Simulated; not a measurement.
# Au3Zr3Sn3, PBE: a self-consistent calculation at fixed positions

Program: an electronic-structure code (development build), plane waves with its own PAW datasets. The cell is a known structure type with other elements put in, at an estimated volume. It was generated, and needn't be a real material.

## Input

Lengths are in Å, energies in eV and positions fractional. Keys for the starting density, mixing and convergence are left out.

```yaml
crystal:
  lattice:
    - [7.537214, 0.0, 0.0]
    - [-3.768607, 6.527423, 0.0]
    - [0.0, 0.0, 3.769637]
  atoms:
    - { symbol: Au, position: [0.0, 0.0, 0.5] }
    - { symbol: Zr, position: [0.602, 0.0, 0.5] }
    - { symbol: Zr, position: [0.398, 0.398, 0.5] }
    - { symbol: Zr, position: [0.0, 0.602, 0.5] }
    - { symbol: Sn, position: [0.265, 0.0, 0.0] }
    - { symbol: Sn, position: [0.735, 0.735, 0.0] }
    - { symbol: Sn, position: [0.0, 0.265, 0.0] }
    - { symbol: Au, position: [0.3333, 0.6667, 0.0] }
    - { symbol: Au, position: [0.6667, 0.3333, 0.0] }
kpoints:
  mp_grid: { grid: [3, 3, 5], shift: [0.0, 0.0, 0.5] }
magnetization:
  spin_polarized: false
scf:
  occupations: { method: fermi_dirac }
  lower_state_search: "off"
hamiltonian:
  pseudopotentials: { kind: paw }
  xc: pbe
basis:
  ecutwfc: 420
```

## Result

- Free energy: -70075.1848 eV per cell, -7786.1316 eV per atom (its zero depends on the PAW datasets)
- Energy extrapolated to zero smearing: -70075.0542 eV per cell
- Valence electrons: 135
- k-points at the start of the run: 12
- Spin: not polarised

Electrons near each atom are the smooth valence density's integral over a sphere (radii in Å: Au 1.40, Zr 1.40, Sn 1.40). The spheres may overlap, only waves up to 11 Å⁻¹ are summed, and the values aren't ionic charges.

| Atom | Electrons |
|---|---|
| Au 1 | 18.17 |
| Zr 2 | 9.92 |
| Zr 3 | 9.92 |
| Zr 4 | 9.92 |
| Sn 5 | 12.40 |
| Sn 6 | 12.40 |
| Sn 7 | 12.40 |
| Au 8 | 18.03 |
| Au 9 | 18.03 |

Long-wave Fourier components of the smooth valence density, as its integral over the cell times exp(-iG·r), in electrons:

| h k l | d, Å | Re | Im |
|---|---|---|---|
| 0 1 0 | 6.527 | 3.79 | 0.00 |
| 1 0 0 | 6.527 | 3.79 | 0.00 |
| 1 -1 0 | 6.527 | 3.77 | 0.00 |
| 0 0 1 | 3.770 | 20.6 | 0.00 |
| 1 1 0 | 3.769 | 20.5 | -5.13 |
| 2 -1 0 | 3.769 | 20.5 | 5.13 |
| 1 -2 0 | 3.769 | 20.5 | -5.13 |
| 0 1 1 | 3.264 | -14.1 | 0.00 |
| 0 1 -1 | 3.264 | -14.1 | 0.00 |
| 1 0 1 | 3.264 | -14.1 | 0.00 |
| 1 0 -1 | 3.264 | -14.1 | 0.00 |
| 1 -1 1 | 3.264 | -14.1 | 0.00 |
| 1 -1 -1 | 3.264 | -14.1 | 0.00 |
| 0 2 0 | 3.264 | 1.64 | 0.00 |

This state isn't known to be the ground state.
